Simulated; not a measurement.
# FAu2Si2, PBE: a self-consistent calculation at fixed positions

Program: an electronic-structure code (development build), plane waves with its own PAW datasets. The cell is a known structure type with other elements put in, at an estimated volume. It was generated, and needn't be a real material.

## Input

Lengths are in Å, energies in eV and positions fractional. Keys for the starting density, mixing and convergence are left out.

```yaml
crystal:
  lattice:
    - [0.0, 4.019259, 0.0]
    - [4.019259, 0.0, 0.0]
    - [2.009629, 2.009629, -4.819612]
  atoms:
    - { symbol: F, position: [0.0, 0.0, 0.0] }
    - { symbol: Au, position: [0.75, 0.25, 0.5] }
    - { symbol: Au, position: [0.25, 0.75, 0.5] }
    - { symbol: Si, position: [0.3312, 0.3312, 0.3376] }
    - { symbol: Si, position: [0.6688, 0.6688, 0.6624] }
kpoints:
  mp_grid: { grid: [5, 5, 4], shift: [0.0, 0.0, 0.0] }
magnetization:
  spin_polarized: false
scf:
  occupations: { method: fermi_dirac, width: 0.0761 }
  lower_state_search: "off"
hamiltonian:
  pseudopotentials: { kind: paw }
  xc: pbe
basis:
  ecutwfc: 420
```

## Result

- Free energy: -28370.3181 eV per cell, -5674.0636 eV per atom (its zero depends on the PAW datasets)
- Energy extrapolated to zero smearing: -28370.3066 eV per cell
- Valence electrons: 53
- k-points at the start of the run: 33
- Spin: not polarised

Electrons near each atom are the smooth valence density's integral over a sphere (radii in Å: F 0.96, Au 1.40, Si 1.40). The spheres may overlap, only waves up to 11 Å⁻¹ are summed, and the values aren't ionic charges.

| Atom | Electrons |
|---|---|
| F 1 | 6.61 |
| Au 2 | 18.78 |
| Au 3 | 18.78 |
| Si 4 | 4.94 |
| Si 5 | 4.94 |

Long-wave Fourier components of the smooth valence density, as its integral over the cell times exp(-iG·r), in electrons:

| h k l | d, Å | Re | Im |
|---|---|---|---|
| 0 0 1 | 4.820 | -26.8 | 0.00 |
| 0 1 0 | 3.710 | 4.47 | 0.00 |
| 1 0 0 | 3.710 | 4.47 | 0.00 |
| 0 1 1 | 3.710 | 4.47 | 0.00 |
| 1 0 1 | 3.710 | 4.47 | 0.00 |
| 1 1 1 | 2.842 | -15.0 | 0.00 |
| 1 -1 0 | 2.842 | -15.0 | 0.00 |
| 0 1 2 | 2.510 | 6.13 | 0.00 |
| 0 1 -1 | 2.510 | 6.13 | 0.00 |
| 1 0 2 | 2.510 | 6.13 | 0.00 |
| 1 0 -1 | 2.510 | 6.13 | 0.00 |
| 1 1 0 | 2.448 | 23.1 | 0.00 |
| 1 1 2 | 2.448 | 23.1 | 0.00 |
| 1 -1 1 | 2.448 | 23.1 | 0.00 |

This state isn't known to be the ground state.
